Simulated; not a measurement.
# Sb2Pd3, a composed functional: a self-consistent calculation at fixed positions

Program: an electronic-structure code (development build), plane waves with its own PAW datasets. The cell is a known structure type with other elements put in, at an estimated volume. It was generated, and needn't be a real material.

## Input

Lengths are in Å, energies in eV and positions fractional. Keys for the starting density, mixing and convergence are left out.

```yaml
crystal:
  lattice:
    - [1.85387752, 3.21100848, 0.0]
    - [-1.85387752, 3.21100848, 0.0]
    - [0.0, -2.14067232, 8.82824171]
  atoms:
    - { symbol: Sb, position: [0.3988, 0.3988, 0.1964] }
    - { symbol: Sb, position: [0.6012, 0.6012, 0.8036] }
    - { symbol: Pd, position: [0.7872, 0.7872, 0.3616] }
    - { symbol: Pd, position: [0.2128, 0.2128, 0.6384] }
    - { symbol: Pd, position: [0.0, 0.0, 0.0] }
kpoints:
  mp_grid: { grid: [6, 6, 2], shift: [0.0, 0.0, 0.0] }
magnetization:
  spin_polarized: false
scf:
  occupations: { method: fermi_dirac }
  lower_state_search: "off"
hamiltonian:
  pseudopotentials: { kind: paw }
  xc: { exchange: r2scan, correlation: pbe }
basis:
  ecutwfc: 500
```

## Result

- Free energy: -33953.6815 eV per cell, -6790.7363 eV per atom (its zero depends on the PAW datasets)
- Energy extrapolated to zero smearing: -33953.6435 eV per cell
- Valence electrons: 84
- k-points at the start of the run: 26
- Spin: not polarised

Electrons near each atom are the smooth valence density's integral over a sphere (radii in Å: Sb 1.40, Pd 1.40). The spheres may overlap, only waves up to 11 Å⁻¹ are summed, and the values aren't ionic charges.

| Atom | Electrons |
|---|---|
| Sb 1 | 13.22 |
| Sb 2 | 13.22 |
| Pd 3 | 17.31 |
| Pd 4 | 17.31 |
| Pd 5 | 17.38 |

Long-wave Fourier components of the smooth valence density, as its integral over the cell times exp(-iG·r), in electrons:

| h k l | d, Å | Re | Im |
|---|---|---|---|
| 0 0 1 | 8.828 | 4.24 | 0.00 |
| 0 0 2 | 4.414 | -8.15 | 0.00 |
| 1 1 -1 | 3.188 | 2.90 | 0.00 |
| 0 1 0 | 3.188 | 2.90 | 0.00 |
| 1 0 0 | 3.188 | 2.90 | 0.00 |
| 0 1 -1 | 3.121 | -4.10 | 0.00 |
| 1 0 -1 | 3.121 | -4.10 | 0.00 |
| 1 1 0 | 3.121 | -4.10 | 0.00 |
| 0 0 3 | 2.943 | 16.8 | 0.00 |
| 1 1 -2 | 2.889 | 10.7 | 0.00 |
| 0 1 1 | 2.889 | 10.7 | 0.00 |
| 1 0 1 | 2.889 | 10.7 | 0.00 |
| 0 1 -2 | 2.746 | 47.0 | 0.00 |
| 1 0 -2 | 2.746 | 47.0 | 0.00 |

This state isn't known to be the ground state.
